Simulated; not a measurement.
# Rb2Sn2Sb2, a composed functional: a self-consistent calculation at fixed positions

Program: an electronic-structure code (development build), plane waves with its own PAW datasets. The cell is a known structure type with other elements put in, at an estimated volume, with no exact symmetry. It was generated, and needn't be a real material.

## Input

Lengths are in Å, energies in eV and positions fractional. Keys for the starting density, mixing and convergence are left out.

```yaml
crystal:
  lattice:
    - [2.24957027, 3.85801699, -0.04477957]
    - [-2.28419165, 3.87800504, -0.00478741]
    - [-0.12081185, -0.08645053, 13.59325921]
  atoms:
    - { symbol: Rb, position: [0.19057, 0.420257, 0.682678] }
    - { symbol: Rb, position: [0.645841, 0.66354, 0.225806] }
    - { symbol: Sn, position: [0.981332, 0.054571, 0.998412] }
    - { symbol: Sn, position: [0.044601, 0.017201, 0.519639] }
    - { symbol: Sb, position: [0.359713, 0.316187, 0.37028] }
    - { symbol: Sb, position: [0.719663, 0.557746, 0.911947] }
kpoints:
  mp_grid: { grid: [5, 5, 2], shift: [0.0, 0.0, 0.0] }
magnetization:
  spin_polarized: false
scf:
  occupations: { method: cold, width: 0.1352 }
  lower_state_search: "off"
hamiltonian:
  pseudopotentials: { kind: paw }
  xc: { exchange: { rpw86: 0.46, b88: 0.54 }, correlation: pbe }
basis:
  ecutwfc: 420
```

## Result

- Free energy: -31733.5142 eV per cell, -5288.9190 eV per atom (its zero depends on the PAW datasets)
- Energy extrapolated to zero smearing: -31733.5157 eV per cell
- Valence electrons: 76
- k-points at the start of the run: 26
- Spin: not polarised

Electrons near each atom are the smooth valence density's integral over a sphere (radii in Å: Rb 1.40, Sn 1.40, Sb 1.40). The spheres may overlap, only waves up to 11 Å⁻¹ are summed, and the values aren't ionic charges.

| Atom | Electrons |
|---|---|
| Rb 1 | 7.49 |
| Rb 2 | 7.50 |
| Sn 3 | 12.44 |
| Sn 4 | 12.10 |
| Sb 5 | 13.04 |
| Sb 6 | 13.36 |

Long-wave Fourier components of the smooth valence density, as its integral over the cell times exp(-iG·r), in electrons:

| h k l | d, Å | Re | Im |
|---|---|---|---|
| 0 0 1 | 13.591 | 0.32 | -1.82 |
| 0 0 2 | 6.795 | 17.6 | 14.8 |
| 0 0 3 | 4.530 | 11.6 | 11.8 |
| 0 1 0 | 3.926 | -2.92 | -8.25 |
| 1 0 0 | 3.896 | 9.12 | -0.07 |
| 1 1 0 | 3.868 | 5.95 | -8.48 |
| 0 1 1 | 3.781 | -6.36 | 6.96 |
| 1 0 -1 | 3.767 | 4.37 | 10.8 |
| 0 1 -1 | 3.763 | -2.41 | 11.7 |
| 1 1 -1 | 3.733 | -1.17 | -17.7 |
| 1 0 1 | 3.723 | -0.36 | 30.5 |
| 1 1 1 | 3.707 | 8.39 | -13.9 |
| 0 1 2 | 3.413 | 23.6 | -14.7 |
| 1 0 -2 | 3.412 | 22.5 | 13.1 |

This state isn't known to be the ground state.
